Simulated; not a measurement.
# Ca2B2O7, r2SCAN: a self-consistent calculation at fixed positions

Program: an electronic-structure code (development build), plane waves with its own PAW datasets. The cell is a slab in vacuum. It was generated, and needn't be a real material.

## Input

Lengths are in Å, energies in eV and positions fractional. Keys for the starting density, mixing and convergence are left out.

```yaml
crystal:
  lattice:
    - [5.527907, 0.0, 0.0]
    - [-0.868941, -7.5693, 0.0]
    - [0.0, 0.0, 13.468563]
  atoms:
    - { symbol: Ca, position: [0.307797, 0.652531, 0.033672] }
    - { symbol: Ca, position: [0.591403, 0.989353, 0.175876] }
    - { symbol: B, position: [0.198529, 0.168707, 0.018239] }
    - { symbol: B, position: [0.630205, 0.440169, 0.198866] }
    - { symbol: O, position: [0.821355, 0.598969, 0.213967] }
    - { symbol: O, position: [0.273815, 0.148072, 0.125533] }
    - { symbol: O, position: [0.567456, 0.468793, 0.077568] }
    - { symbol: O, position: [0.257913, 0.778706, 0.177732] }
    - { symbol: O, position: [0.769343, 0.238341, 0.202831] }
    - { symbol: O, position: [0.596793, 0.831712, 0.018419] }
    - { symbol: O, position: [0.069567, 0.345931, 0.011304] }
kpoints:
  mp_grid: { grid: [4, 3, 1], shift: [0.0, 0.0, 0.0] }
magnetization:
  spin_polarized: false
scf:
  occupations: { method: fermi_dirac, width: 0.1479 }
  lower_state_search: "off"
hamiltonian:
  pseudopotentials: { kind: paw }
  xc: r2scan
basis:
  ecutwfc: 500
```

## Result

- Free energy: -7923.2494 eV per cell, -720.2954 eV per atom (its zero depends on the PAW datasets)
- Energy extrapolated to zero smearing: -7922.7447 eV per cell
- Valence electrons: 68
- k-points at the start of the run: 7
- Spin: not polarised

Electrons near each atom are the smooth valence density's integral over a sphere (radii in Å: Ca 1.40, B 1.15, O 0.95). The spheres may overlap, only waves up to 11 Å⁻¹ are summed, and the values aren't ionic charges.

| Atom | Electrons |
|---|---|
| Ca 1 | 8.81 |
| Ca 2 | 8.58 |
| B 3 | 2.86 |
| B 4 | 2.86 |
| O 5 | 5.46 |
| O 6 | 5.55 |
| O 7 | 5.45 |
| O 8 | 5.38 |
| O 9 | 5.48 |
| O 10 | 5.46 |
| O 11 | 5.46 |

Long-wave Fourier components of the smooth valence density, as its integral over the cell times exp(-iG·r), in electrons:

| h k l | d, Å | Re | Im |
|---|---|---|---|
| 0 0 1 | 13.469 | 44.3 | -38.6 |
| 0 1 0 | 7.569 | -3.41 | 2.44 |
| 0 0 2 | 6.734 | 4.14 | -35.3 |
| 0 1 1 | 6.599 | -3.68 | 1.08 |
| 0 1 -1 | 6.599 | -4.24 | 3.45 |
| 1 0 0 | 5.492 | -12.8 | -0.79 |
| 1 0 1 | 5.085 | -3.76 | 0.68 |
| 1 0 -1 | 5.085 | -15.2 | -14.9 |
| 0 1 2 | 5.031 | -6.60 | 0.72 |
| 0 1 -2 | 5.031 | -6.63 | 3.90 |
| 1 -1 0 | 4.708 | -9.74 | 7.51 |
| 0 0 3 | 4.489 | -6.80 | -6.24 |
| 1 -1 1 | 4.444 | -6.64 | 20.7 |
| 1 -1 -1 | 4.444 | 2.14 | 1.56 |

This state isn't known to be the ground state.
